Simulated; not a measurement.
# Cu2F4, PBEsol +U with spin-orbit coupling: a self-consistent calculation at fixed positions

Program: an electronic-structure code (development build), plane waves with its own PAW datasets. The cell is a known structure type with other elements put in, at an estimated volume. It was generated, and needn't be a real material.

## Input

Lengths are in Å, energies in eV and positions fractional. Keys for the starting density, mixing and convergence are left out.

```yaml
crystal:
  lattice:
    - [4.83191119, 0.0, 0.0]
    - [0.0, 4.83191119, 0.0]
    - [0.0, 0.0, 3.17626492]
  atoms:
    - { symbol: Cu, position: [0.0, 0.0, 0.0] }
    - { symbol: Cu, position: [0.5, 0.5, 0.5] }
    - { symbol: F, position: [0.304, 0.304, 0.0] }
    - { symbol: F, position: [0.696, 0.696, 0.0] }
    - { symbol: F, position: [0.804, 0.196, 0.5] }
    - { symbol: F, position: [0.196, 0.804, 0.5] }
kpoints:
  mp_grid: { grid: [4, 4, 6], shift: [0.0, 0.0, 0.0] }
magnetization:
  noncollinear: true
  spin_orbit: true
scf:
  occupations: { method: fermi_dirac }
hamiltonian:
  pseudopotentials: { kind: paw_fr }
  xc: pbesol
  hubbard:
    projectors: all-electron-ortho-atomic
    sites: [{ species: Cu, l: d, u: 5.92, j: 0.83 }]
    double_counting: amf
basis:
  ecutwfc: 420
```

## Result

- Free energy: -16377.9258 eV per cell, -2729.6543 eV per atom (its zero depends on the PAW datasets)
- Energy extrapolated to zero smearing: -16377.8477 eV per cell
- Valence electrons: 66
- k-points at the start of the run: 24
- Spin: spinor wavefunctions, with every site's spin moment under 0.01 μB

Electrons near each atom are the smooth valence density's integral over a sphere (radii in Å: Cu 1.40, F 0.96). The spheres may overlap, only waves up to 11 Å⁻¹ are summed, and the values aren't ionic charges.

| Atom | Electrons |
|---|---|
| Cu 1 | 18.40 |
| Cu 2 | 18.40 |
| F 3 | 6.68 |
| F 4 | 6.68 |
| F 5 | 6.68 |
| F 6 | 6.68 |

Eigenvalues of the Hubbard occupation matrices (spin and orbital together):

- Cu 1 3d: 0.63 0.63 0.98 0.98 1.00 1.00 1.00 1.00 1.00 1.00
- Cu 2 3d: 0.63 0.63 0.98 0.98 1.00 1.00 1.00 1.00 1.00 1.00

Long-wave Fourier components of the smooth valence density, as its integral over the cell times exp(-iG·r), in electrons:

| h k l | d, Å | Re | Im |
|---|---|---|---|
| 1 1 0 | 3.417 | 32.7 | 0.00 |
| 1 -1 0 | 3.417 | 32.7 | 0.00 |
| 0 1 1 | 2.654 | 20.4 | 0.00 |
| 0 1 -1 | 2.654 | 20.4 | 0.00 |
| 1 0 1 | 2.654 | 20.4 | 0.00 |
| 1 0 -1 | 2.654 | 20.4 | 0.00 |
| 0 2 0 | 2.416 | 11.1 | 0.00 |
| 2 0 0 | 2.416 | 11.1 | 0.00 |
| 1 1 1 | 2.326 | -16.3 | 0.00 |
| 1 1 -1 | 2.326 | -16.3 | 0.00 |
| 1 -1 1 | 2.326 | 16.3 | 0.00 |
| 1 -1 -1 | 2.326 | 16.3 | 0.00 |
| 1 2 0 | 2.161 | 10.2 | 0.00 |
| 1 -2 0 | 2.161 | -10.2 | 0.00 |

A later search on this cell and these settings reached a state 405 meV per atom lower, so the state above isn't the ground state.
